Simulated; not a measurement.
# Cu4Bi4Ba4, r2SCAN: a self-consistent calculation at fixed positions

Program: an electronic-structure code (development build), plane waves with its own PAW datasets. The cell is a slab in vacuum. It was generated, and needn't be a real material.

## Input

Lengths are in Å, energies in eV and positions fractional. Keys for the starting density, mixing and convergence are left out.

```yaml
crystal:
  lattice:
    - [4.798282, 0.0, 0.0]
    - [-2.415368, 4.17535, 0.0]
    - [0.0, 0.0, 29.679863]
  atoms:
    - { symbol: Cu, position: [0.383823, 0.71656, 0.281446] }
    - { symbol: Cu, position: [0.37311, 0.636848, 0.60679] }
    - { symbol: Cu, position: [0.692984, 0.348084, 0.120451] }
    - { symbol: Cu, position: [0.679178, 0.348043, 0.447144] }
    - { symbol: Bi, position: [0.323803, 0.6569, 0.126223] }
    - { symbol: Bi, position: [0.364666, 0.659842, 0.447718] }
    - { symbol: Bi, position: [0.713548, 0.366082, 0.282655] }
    - { symbol: Bi, position: [0.684035, 0.332519, 0.60602] }
    - { symbol: Ba, position: [0.02401, 0.014354, 0.040186] }
    - { symbol: Ba, position: [0.988736, 0.991857, 0.357995] }
    - { symbol: Ba, position: [0.036423, 0.018222, 0.207272] }
    - { symbol: Ba, position: [0.021791, 0.012295, 0.527612] }
kpoints:
  mp_grid: { grid: [4, 4, 1], shift: [0.0, 0.0, 0.0] }
magnetization:
  spin_polarized: false
scf:
  occupations: { method: cold, width: 0.2914 }
  lower_state_search: "off"
hamiltonian:
  pseudopotentials: { kind: paw }
  xc: r2scan
basis:
  ecutwfc: 500
```

## Result

- Free energy: -100031.7037 eV per cell, -8335.9753 eV per atom (its zero depends on the PAW datasets)
- Energy extrapolated to zero smearing: -100031.6950 eV per cell
- Valence electrons: 176
- k-points at the start of the run: 10
- Spin: not polarised

Electrons near each atom are the smooth valence density's integral over a sphere (radii in Å: Cu 1.40, Bi 1.40, Ba 1.40). The spheres may overlap, only waves up to 11 Å⁻¹ are summed, and the values aren't ionic charges.

| Atom | Electrons |
|---|---|
| Cu 1 | 18.37 |
| Cu 2 | 18.28 |
| Cu 3 | 18.33 |
| Cu 4 | 18.32 |
| Bi 5 | 12.97 |
| Bi 6 | 12.97 |
| Bi 7 | 13.02 |
| Bi 8 | 12.90 |
| Ba 9 | 7.31 |
| Ba 10 | 7.33 |
| Ba 11 | 7.36 |
| Ba 12 | 7.36 |

Long-wave Fourier components of the smooth valence density, as the integral over the cell of the density times exp(-iG·r), in electrons:

| h k l | d, Å | Re | Im |
|---|---|---|---|
| 0 0 1 | 29.680 | -44.9 | -64.7 |
| 0 0 2 | 14.840 | 11.1 | -35.7 |
| 0 0 3 | 9.893 | -7.54 | 5.58 |
| 0 0 4 | 7.420 | -23.0 | -16.1 |
| 0 0 5 | 5.936 | -10.0 | -28.6 |
| 0 0 6 | 4.947 | -35.3 | 80.3 |
| 0 0 7 | 4.240 | 49.3 | -23.2 |
| 0 1 0 | 4.175 | -35.6 | 1.13 |
| 1 -1 0 | 4.167 | -26.0 | 3.70 |
| 1 0 0 | 4.153 | -33.7 | 7.73 |
| 0 1 1 | 4.135 | 16.9 | 2.52 |
| 0 1 -1 | 4.135 | 14.6 | -10.1 |
| 1 -1 1 | 4.127 | 2.51 | 6.27 |
| 1 -1 -1 | 4.127 | 10.8 | -20.1 |

This state isn't known to be the ground state.
